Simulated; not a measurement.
# Au4Pb2P4, a composed functional: a self-consistent calculation at fixed positions

Program: an electronic-structure code (development build), plane waves with its own PAW datasets. The cell is strained, with displaced atoms. It was generated, and needn't be a real material.

## Input

Lengths are in Å, energies in eV and positions fractional. Keys for the starting density, mixing and convergence are left out.

```yaml
crystal:
  lattice:
    - [3.2374, 0.020393, -0.008578]
    - [1.582874, -5.661687, -0.055709]
    - [0.029735, -0.101454, -11.515332]
  atoms:
    - { symbol: Au, position: [0.217626, 0.547872, 0.750656] }
    - { symbol: Au, position: [0.782364, 0.432142, 0.247749] }
    - { symbol: Au, position: [0.004465, 0.009262, 0.000963] }
    - { symbol: Au, position: [0.981027, 0.003213, 0.499198] }
    - { symbol: Pb, position: [0.480206, 0.04497, 0.752718] }
    - { symbol: Pb, position: [0.524785, 0.95772, 0.247071] }
    - { symbol: P, position: [0.208146, 0.598791, 0.955967] }
    - { symbol: P, position: [0.799137, 0.399742, 0.459991] }
    - { symbol: P, position: [0.812616, 0.400711, 0.043922] }
    - { symbol: P, position: [0.199204, 0.605235, 0.54482] }
kpoints:
  mp_grid: { grid: [6, 3, 2], shift: [0.0, 0.0, 0.5] }
magnetization:
  spin_polarized: false
scf:
  occupations: { method: gaussian, width: 0.1807 }
  lower_state_search: "off"
hamiltonian:
  pseudopotentials: { kind: paw }
  xc: { exchange: { b88: 0.82, pbe: 0.18 }, correlation: pbe }
basis:
  ecutwfc: 420
```

## Result

- Free energy: -79651.1776 eV per cell, -7965.1178 eV per atom (its zero depends on the PAW datasets)
- Energy extrapolated to zero smearing: -79651.1564 eV per cell
- Valence electrons: 124
- k-points at the start of the run: 18
- Spin: not polarised

Electrons near each atom are the smooth valence density's integral over a sphere (radii in Å: Au 1.40, Pb 1.40, P 1.39). The spheres may overlap, only waves up to 11 Å⁻¹ are summed, and the values aren't ionic charges.

| Atom | Electrons |
|---|---|
| Au 1 | 17.94 |
| Au 2 | 17.92 |
| Au 3 | 17.97 |
| Au 4 | 18.01 |
| Pb 5 | 11.96 |
| Pb 6 | 11.95 |
| P 7 | 4.94 |
| P 8 | 4.96 |
| P 9 | 5.07 |
| P 10 | 4.97 |

Long-wave Fourier components of the smooth valence density, as its integral over the cell times exp(-iG·r), in electrons:

| h k l | d, Å | Re | Im |
|---|---|---|---|
| 0 0 1 | 11.514 | 0.78 | -0.06 |
| 0 0 2 | 5.757 | -10.1 | -0.58 |
| 0 1 0 | 5.671 | 12.2 | -3.32 |
| 0 1 1 | 5.124 | -7.53 | -1.76 |
| 0 1 -1 | 5.051 | 7.50 | 0.25 |
| 0 1 2 | 4.077 | 29.5 | 1.00 |
| 0 1 -2 | 4.004 | 29.4 | 0.42 |
| 0 0 3 | 3.838 | -1.86 | -0.31 |
| 0 1 3 | 3.205 | 0.97 | -0.16 |
| 0 1 -3 | 3.152 | -1.38 | -0.37 |
| 1 0 0 | 3.123 | 16.1 | 1.27 |
| 1 1 0 | 3.103 | 14.8 | 0.67 |
| 1 0 1 | 3.015 | 26.8 | -1.89 |
| 1 0 -1 | 3.014 | -26.9 | -1.49 |

This state isn't known to be the ground state.
